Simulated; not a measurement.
# F6Cr2K2, PBE: a self-consistent calculation at fixed positions

Program: an electronic-structure code (development build), plane waves with its own PAW datasets. The cell is disordered. It was generated, and needn't be a real material.

## Input

Lengths are in Å, energies in eV and positions fractional. Keys for the starting density, mixing and convergence are left out.

```yaml
crystal:
  lattice:
    - [6.010297, -0.998461, -0.050156]
    - [0.063211, 4.39987, 1.134439]
    - [0.053682, -0.889605, 5.621962]
  atoms:
    - { symbol: F, position: [0.546337, 0.165121, 0.538519] }
    - { symbol: F, position: [0.632905, 0.05781, 0.2844] }
    - { symbol: F, position: [0.864038, 0.922524, 0.374496] }
    - { symbol: F, position: [0.315131, 0.034005, 0.407446] }
    - { symbol: F, position: [0.651222, 0.450801, 0.338071] }
    - { symbol: F, position: [0.160747, 0.08598, 0.173435] }
    - { symbol: Cr, position: [0.8658, 0.177502, 0.977353] }
    - { symbol: K, position: [0.06228, 0.449418, 0.469183] }
    - { symbol: K, position: [0.582684, 0.645824, 0.755338] }
    - { symbol: Cr, position: [0.112152, 0.731888, 0.942946] }
kpoints:
  mp_grid: { grid: [3, 4, 3], shift: [0.5, 0.5, 0.5] }
magnetization:
  spin_polarized: false
scf:
  occupations: { method: fermi_dirac }
  lower_state_search: "off"
hamiltonian:
  pseudopotentials: { kind: paw }
  xc: pbe
basis:
  ecutwfc: 420
```

## Result

- Free energy: -14659.6663 eV per cell, -1465.9666 eV per atom (its zero depends on the PAW datasets)
- Energy extrapolated to zero smearing: -14659.3947 eV per cell
- Valence electrons: 88
- k-points at the start of the run: 18
- Spin: not polarised

Electrons near each atom are the smooth valence density's integral over a sphere (radii in Å: F 0.96, Cr 1.40, K 1.40). The spheres may overlap, only waves up to 11 Å⁻¹ are summed, and the values aren't ionic charges.

| Atom | Electrons |
|---|---|
| F 1 | 6.69 |
| F 2 | 6.67 |
| F 3 | 6.65 |
| F 4 | 6.64 |
| F 5 | 6.64 |
| F 6 | 6.66 |
| Cr 7 | 12.89 |
| K 8 | 7.92 |
| K 9 | 7.90 |
| Cr 10 | 12.88 |

Long-wave Fourier components of the smooth valence density, as its integral over the cell times exp(-iG·r), in electrons:

| h k l | d, Å | Re | Im |
|---|---|---|---|
| 1 0 0 | 6.021 | 8.88 | 7.73 |
| 0 0 1 | 5.661 | -1.80 | -12.5 |
| 0 1 0 | 4.472 | 13.3 | -6.78 |
| 1 0 1 | 4.213 | 20.1 | -3.64 |
| 1 0 -1 | 4.042 | 16.6 | -1.10 |
| 1 -1 0 | 3.880 | -8.65 | -4.73 |
| 0 1 1 | 3.694 | -9.61 | -7.09 |
| 1 1 0 | 3.357 | 9.28 | 3.01 |
| 0 1 -1 | 3.349 | 11.7 | 18.9 |
| 1 -1 -1 | 3.295 | 2.79 | 9.73 |
| 1 -1 1 | 3.114 | -7.72 | 4.62 |
| 1 1 1 | 3.021 | 19.8 | 0.64 |
| 2 0 0 | 3.011 | 2.42 | -16.8 |
| 0 0 2 | 2.831 | 11.7 | 20.8 |

This state isn't known to be the ground state.
